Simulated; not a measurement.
# FO6SrNb2Li2, PBE: a self-consistent calculation at fixed positions

Program: an electronic-structure code (development build), plane waves with its own PAW datasets. The cell is a crystal's, with a point defect. It was generated, and needn't be a real material.

## Input

Lengths are in Å, energies in eV and positions fractional. Keys for the starting density, mixing and convergence are left out.

```yaml
crystal:
  lattice:
    - [-2.87789, 2.862965, 0.0373]
    - [2.796887, 0.039042, 8.681581]
    - [2.860391, 2.845489, -0.007581]
  atoms:
    - { symbol: F, position: [0.28263, 0.573855, 0.706895] }
    - { symbol: O, position: [0.729654, 0.432806, 0.273457] }
    - { symbol: Sr, position: [0.003511, 0.999367, 0.017322] }
    - { symbol: O, position: [0.4983, 0.000867, 0.501938] }
    - { symbol: Nb, position: [0.365997, 0.774275, 0.631247] }
    - { symbol: Nb, position: [0.623759, 0.228573, 0.381899] }
    - { symbol: Li, position: [0.25305, 0.503847, 0.26249] }
    - { symbol: Li, position: [0.73738, 0.493514, 0.741569] }
    - { symbol: O, position: [0.088466, 0.21366, 0.397299] }
    - { symbol: O, position: [0.398661, 0.784083, 0.116323] }
    - { symbol: O, position: [0.89658, 0.786081, 0.604614] }
    - { symbol: O, position: [0.594265, 0.216024, 0.882936] }
kpoints:
  mp_grid: { grid: [5, 2, 5], shift: [0.5, 0.0, 0.5] }
magnetization:
  spin_polarized: false
scf:
  occupations: { method: fermi_dirac }
  lower_state_search: "off"
hamiltonian:
  pseudopotentials: { kind: paw }
  xc: pbe
basis:
  ecutwfc: 420
```

## Result

- Free energy: -17283.9294 eV per cell, -1440.3275 eV per atom (its zero depends on the PAW datasets)
- Energy extrapolated to zero smearing: -17283.8744 eV per cell
- Valence electrons: 85
- k-points at the start of the run: 26
- Spin: not polarised

Electrons near each atom are the smooth valence density's integral over a sphere (radii in Å: F 0.96, O 0.95, Sr 1.40, Nb 1.40, Li 1.40). The spheres may overlap, only waves up to 11 Å⁻¹ are summed, and the values aren't ionic charges.

| Atom | Electrons |
|---|---|
| F 1 | 6.91 |
| O 2 | 5.84 |
| Sr 3 | 8.04 |
| O 4 | 5.80 |
| Nb 5 | 12.56 |
| Nb 6 | 12.44 |
| Li 7 | 2.97 |
| Li 8 | 2.96 |
| O 9 | 5.76 |
| O 10 | 5.75 |
| O 11 | 5.75 |
| O 12 | 5.75 |

Long-wave Fourier components of the smooth valence density, as its integral over the cell times exp(-iG·r), in electrons:

| h k l | d, Å | Re | Im |
|---|---|---|---|
| 0 1 0 | 8.703 | 6.41 | 0.54 |
| 0 2 0 | 4.351 | -13.3 | -0.56 |
| 1 0 0 | 3.969 | -12.8 | -1.08 |
| 1 -1 0 | 3.936 | -15.9 | 0.19 |
| 0 0 1 | 3.934 | -14.3 | 0.61 |
| 0 1 1 | 3.927 | -14.3 | -0.69 |
| 1 1 0 | 3.356 | 16.2 | 0.28 |
| 0 1 -1 | 3.318 | 14.8 | 0.97 |
| 0 2 1 | 3.307 | 13.9 | -0.13 |
| 1 -2 0 | 3.297 | 14.1 | -0.58 |
| 0 3 0 | 2.901 | -13.3 | 0.97 |
| 1 -1 -1 | 2.869 | 9.86 | 0.05 |
| 1 0 1 | 2.854 | 10.1 | -1.07 |
| 1 0 -1 | 2.738 | -1.65 | 1.68 |

This state isn't known to be the ground state.
